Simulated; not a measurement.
# P8GeLi6, a composed functional: a self-consistent calculation at fixed positions

Program: an electronic-structure code (development build), plane waves with its own PAW datasets. The cell is a known structure type with other elements put in, at an estimated volume. It was generated, and needn't be a real material.

## Input

Lengths are in Å, energies in eV and positions fractional. Keys for the starting density, mixing and convergence are left out.

```yaml
crystal:
  lattice:
    - [0.0, 4.735704, 4.735704]
    - [4.735704, 0.0, 4.735704]
    - [4.735704, 4.735704, 0.0]
  atoms:
    - { symbol: P, position: [0.25, 0.25, 0.25] }
    - { symbol: P, position: [0.75, 0.75, 0.75] }
    - { symbol: Ge, position: [0.0, 0.0, 0.0] }
    - { symbol: Li, position: [0.5, 0.0, 0.0] }
    - { symbol: Li, position: [0.5, 0.0, 0.5] }
    - { symbol: Li, position: [0.0, 0.5, 0.5] }
    - { symbol: Li, position: [0.0, 0.5, 0.0] }
    - { symbol: Li, position: [0.5, 0.5, 0.0] }
    - { symbol: Li, position: [0.0, 0.0, 0.5] }
    - { symbol: P, position: [0.755, 0.245, 0.245] }
    - { symbol: P, position: [0.245, 0.755, 0.245] }
    - { symbol: P, position: [0.245, 0.755, 0.755] }
    - { symbol: P, position: [0.755, 0.245, 0.755] }
    - { symbol: P, position: [0.245, 0.245, 0.755] }
    - { symbol: P, position: [0.755, 0.755, 0.245] }
kpoints:
  mp_grid: { grid: [4, 4, 4], shift: [0.0, 0.0, 0.0] }
magnetization:
  spin_polarized: false
scf:
  occupations: { method: fermi_dirac }
  lower_state_search: "off"
hamiltonian:
  pseudopotentials: { kind: paw }
  xc: { exchange: { slater: 0.11, rpbe: 0.89 }, correlation: lyp }
basis:
  ecutwfc: 420
```

## Result

- Free energy: -11546.1668 eV per cell, -769.7445 eV per atom (its zero depends on the PAW datasets)
- Energy extrapolated to zero smearing: -11546.0445 eV per cell
- Valence electrons: 72
- k-points at the start of the run: 8
- Spin: not polarised

Electrons near each atom are the smooth valence density's integral over a sphere (radii in Å: P 1.39, Ge 1.40, Li 1.40). The spheres may overlap, only waves up to 11 Å⁻¹ are summed, and the values aren't ionic charges.

| Atom | Electrons |
|---|---|
| P 1 | 4.27 |
| P 2 | 4.27 |
| Ge 3 | 13.68 |
| Li 4 | 3.53 |
| Li 5 | 3.53 |
| Li 6 | 3.53 |
| Li 7 | 3.53 |
| Li 8 | 3.53 |
| Li 9 | 3.53 |
| P 10 | 4.38 |
| P 11 | 4.38 |
| P 12 | 4.38 |
| P 13 | 4.38 |
| P 14 | 4.38 |
| P 15 | 4.38 |

Long-wave Fourier components of the smooth valence density, as its integral over the cell times exp(-iG·r), in electrons:

| h k l | d, Å | Re | Im |
|---|---|---|---|
| 0 0 1 | 5.468 | 12.9 | 0.00 |
| 0 1 0 | 5.468 | 12.9 | 0.00 |
| 1 0 0 | 5.468 | 12.9 | 0.00 |
| 1 1 1 | 5.468 | 12.9 | 0.00 |
| 0 1 1 | 4.736 | 6.94 | 0.00 |
| 1 0 1 | 4.736 | 6.94 | 0.00 |
| 1 1 0 | 4.736 | 6.94 | 0.00 |
| 0 1 -1 | 3.349 | 6.12 | 0.00 |
| 1 0 -1 | 3.349 | 6.12 | 0.00 |
| 1 1 2 | 3.349 | 6.12 | 0.00 |
| 1 -1 0 | 3.349 | 6.12 | 0.00 |
| 1 2 1 | 3.349 | 6.12 | 0.00 |
| 2 1 1 | 3.349 | 6.12 | 0.00 |
| 0 1 2 | 2.856 | 9.30 | 0.00 |

This state isn't known to be the ground state.
